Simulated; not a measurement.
# NPbCa3, a composed functional: a self-consistent calculation at fixed positions

Program: an electronic-structure code (development build), plane waves with its own PAW datasets. The cell is a known structure type with other elements put in, then strained and with its atoms displaced. It was generated, and needn't be a real material.

## Input

Lengths are in Å, energies in eV and positions fractional. Keys for the starting density, mixing and convergence are left out.

```yaml
crystal:
  lattice:
    - [4.871195, -0.034915, 0.052698]
    - [-0.034915, 4.882828, 0.008316]
    - [0.052698, 0.008316, 4.771432]
  atoms:
    - { symbol: "N", position: [0.528536, 0.528909, 0.485368] }
    - { symbol: Pb, position: [0.006962, 0.026083, 0.008423] }
    - { symbol: Ca, position: [0.002725, 0.493549, 0.504175] }
    - { symbol: Ca, position: [0.484169, 0.001664, 0.453277] }
    - { symbol: Ca, position: [0.521216, 0.515581, 0.012157] }
kpoints:
  mp_grid: { grid: [4, 4, 4], shift: [0.5, 0.0, 0.0] }
magnetization:
  spin_polarized: false
scf:
  occupations: { method: fermi_dirac, width: 0.0393 }
  lower_state_search: "off"
hamiltonian:
  pseudopotentials: { kind: paw }
  xc: { exchange: b88, correlation: pbe }
basis:
  ecutwfc: 420
```

## Result

- Free energy: -17803.4435 eV per cell, -3560.6887 eV per atom (its zero depends on the PAW datasets)
- Energy extrapolated to zero smearing: -17803.4349 eV per cell
- Valence electrons: 49
- k-points at the start of the run: 32
- Spin: not polarised

Electrons near each atom are the smooth valence density's integral over a sphere (radii in Å: N 1.02, Pb 1.40, Ca 1.40). The spheres may overlap, only waves up to 11 Å⁻¹ are summed, and the values aren't ionic charges.

| Atom | Electrons |
|---|---|
| N 1 | 4.77 |
| Pb 2 | 12.19 |
| Ca 3 | 8.58 |
| Ca 4 | 8.58 |
| Ca 5 | 8.62 |

Long-wave Fourier components of the smooth valence density, as its integral over the cell times exp(-iG·r), in electrons:

| h k l | d, Å | Re | Im |
|---|---|---|---|
| 0 1 0 | 4.882 | -1.41 | -0.58 |
| 1 0 0 | 4.870 | -1.23 | 0.48 |
| 0 0 1 | 4.771 | -1.07 | -3.58 |
| 1 -1 0 | 3.473 | 6.36 | 0.50 |
| 1 0 1 | 3.446 | 5.92 | 2.78 |
| 1 1 0 | 3.424 | 5.70 | -5.29 |
| 0 1 1 | 3.418 | 6.39 | -2.76 |
| 0 1 -1 | 3.406 | 6.32 | 0.38 |
| 1 0 -1 | 3.371 | 5.92 | -1.87 |
| 1 -1 1 | 2.825 | 19.2 | 1.20 |
| 1 1 1 | 2.805 | 18.8 | -0.53 |
| 1 -1 -1 | 2.791 | 19.2 | 0.57 |
| 1 1 -1 | 2.758 | 19.3 | -1.21 |
| 0 2 0 | 2.441 | 21.9 | -3.52 |

This state isn't known to be the ground state.
